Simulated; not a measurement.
# SnErAu, r2SCAN: a self-consistent calculation at fixed positions

Program: an electronic-structure code (development build), plane waves with its own PAW datasets. The cell is strained, with displaced atoms. It was generated, and needn't be a real material.

## Input

Lengths are in Å, energies in eV and positions fractional. Keys for the starting density, mixing and convergence are left out.

```yaml
crystal:
  lattice:
    - [0.055084, 3.265107, 3.192479]
    - [3.31173, 0.003548, 3.244015]
    - [3.30697, 3.311884, 0.008307]
  atoms:
    - { symbol: Sn, position: [0.996777, 0.013451, 0.001434] }
    - { symbol: Er, position: [0.515639, 0.49261, 0.495956], spin: 3.0 }
    - { symbol: Au, position: [0.240703, 0.256963, 0.259524] }
kpoints:
  mp_grid: { grid: [5, 5, 5], shift: [0.0, 0.5, 0.0] }
magnetization:
  spin_polarized: true
scf:
  occupations: { method: fermi_dirac }
hamiltonian:
  pseudopotentials: { kind: paw }
  xc: r2scan
basis:
  ecutwfc: 500
```

## Result

- Free energy: -31304.3463 eV per cell, -10434.7821 eV per atom (its zero depends on the PAW datasets)
- Energy extrapolated to zero smearing: -31304.3249 eV per cell
- Valence electrons: 55
- k-points at the start of the run: 63
- Spin: collinear
- Total spin moment of the cell: about 2.9 μB

Electrons near each atom are the smooth valence density's integral over a sphere (radii in Å: Sn 1.40, Er 1.40, Au 1.40). The spheres may overlap, only waves up to 11 Å⁻¹ are summed, and the values aren't ionic charges. The spin moments are the program's own, from other spheres that don't overlap.

| Atom | Electrons | Spin moment, μB |
|---|---|---|
| Sn 1 | 12.40 | -0.01 |
| Er 2 | 19.94 | 2.92 |
| Au 3 | 18.17 | -0.01 |

Long-wave Fourier components of the smooth valence density, as its integral over the cell times exp(-iG·r), in electrons:

| h k l | d, Å | Re | Im |
|---|---|---|---|
| 1 1 1 | 3.790 | -6.05 | 13.6 |
| 0 1 0 | 3.786 | -7.30 | -15.5 |
| 0 0 1 | 3.777 | -7.49 | -14.4 |
| 1 0 0 | 3.706 | -5.73 | -11.9 |
| 1 0 1 | 3.286 | 11.3 | -1.00 |
| 0 1 1 | 3.281 | 11.4 | 1.59 |
| 1 1 0 | 3.213 | 11.2 | -1.52 |
| 1 1 2 | 2.340 | 27.0 | -1.46 |
| 1 2 1 | 2.317 | 26.6 | -1.52 |
| 0 1 -1 | 2.313 | 26.7 | -0.08 |
| 1 -1 0 | 2.304 | 26.4 | -0.14 |
| 2 1 1 | 2.282 | 26.2 | -1.64 |
| 1 0 -1 | 2.275 | 26.0 | -0.23 |
| 1 2 2 | 1.991 | -6.02 | -8.09 |

This state isn't known to be the ground state. An open f shell has many self-consistent states, and a run often ends in a higher one.
